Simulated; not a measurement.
# Al2O2Br2, PBE with spin-orbit coupling: a self-consistent calculation at fixed positions

Program: an electronic-structure code (development build), plane waves with its own PAW datasets. The cell is a known structure type with other elements put in, at an estimated volume. It was generated, and needn't be a real material.

## Input

Lengths are in Å, energies in eV and positions fractional. Keys for the starting density, mixing and convergence are left out.

```yaml
crystal:
  lattice:
    - [3.764602, 0.0, 0.0]
    - [0.0, 3.754203, 0.0]
    - [0.0, 0.0, 7.976381]
  atoms:
    - { symbol: Al, position: [0.0, 0.5, 0.07] }
    - { symbol: Al, position: [0.5, 0.0, 0.93] }
    - { symbol: O, position: [0.0, 0.0, 0.94] }
    - { symbol: O, position: [0.5, 0.5, 0.06] }
    - { symbol: Br, position: [0.0, 0.0, 0.3] }
    - { symbol: Br, position: [0.5, 0.5, 0.7] }
kpoints:
  mp_grid: { grid: [5, 5, 3], shift: [0.0, 0.5, 0.0] }
magnetization:
  noncollinear: true
  spin_orbit: true
scf:
  occupations: { method: fermi_dirac }
hamiltonian:
  pseudopotentials: { kind: paw_fr }
  xc: pbe
basis:
  ecutwfc: 420
```

## Result

- Free energy: -7783.0555 eV per cell, -1297.1759 eV per atom (its zero depends on the PAW datasets)
- Energy extrapolated to zero smearing: -7783.0555 eV per cell
- Valence electrons: 32
- k-points at the start of the run: 18
- Spin: spinor wavefunctions, with every site's spin moment under 0.01 μB

Electrons near each atom are the smooth valence density's integral over a sphere (radii in Å: Al 1.40, O 0.95, Br 1.40). The spheres may overlap, only waves up to 11 Å⁻¹ are summed, and the values aren't ionic charges.

| Atom | Electrons |
|---|---|
| Al 1 | 2.69 |
| Al 2 | 2.69 |
| O 3 | 5.78 |
| O 4 | 5.78 |
| Br 5 | 6.11 |
| Br 6 | 6.11 |

Long-wave Fourier components of the smooth valence density, as the integral over the cell of the density times exp(-iG·r), in electrons:

| h k l | d, Å | Re | Im |
|---|---|---|---|
| 0 0 1 | 7.976 | 10.9 | 0.00 |
| 0 0 2 | 3.988 | 1.65 | 0.00 |
| 1 0 1 | 3.405 | 0.00 | -3.66 |
| 1 0 -1 | 3.405 | 0.00 | 3.66 |
| 0 1 1 | 3.397 | 0.00 | -2.63 |
| 0 1 -1 | 3.397 | 0.00 | 2.63 |
| 1 0 2 | 2.738 | 0.00 | 7.94 |
| 1 0 -2 | 2.738 | 0.00 | -7.94 |
| 0 1 2 | 2.734 | 0.00 | 8.92 |
| 0 1 -2 | 2.734 | 0.00 | -8.92 |
| 0 0 3 | 2.659 | 7.01 | 0.00 |
| 1 1 0 | 2.658 | 12.4 | 0.00 |
| 1 -1 0 | 2.658 | 12.4 | 0.00 |
| 1 1 1 | 2.522 | 6.11 | 0.00 |

This state isn't known to be the ground state.
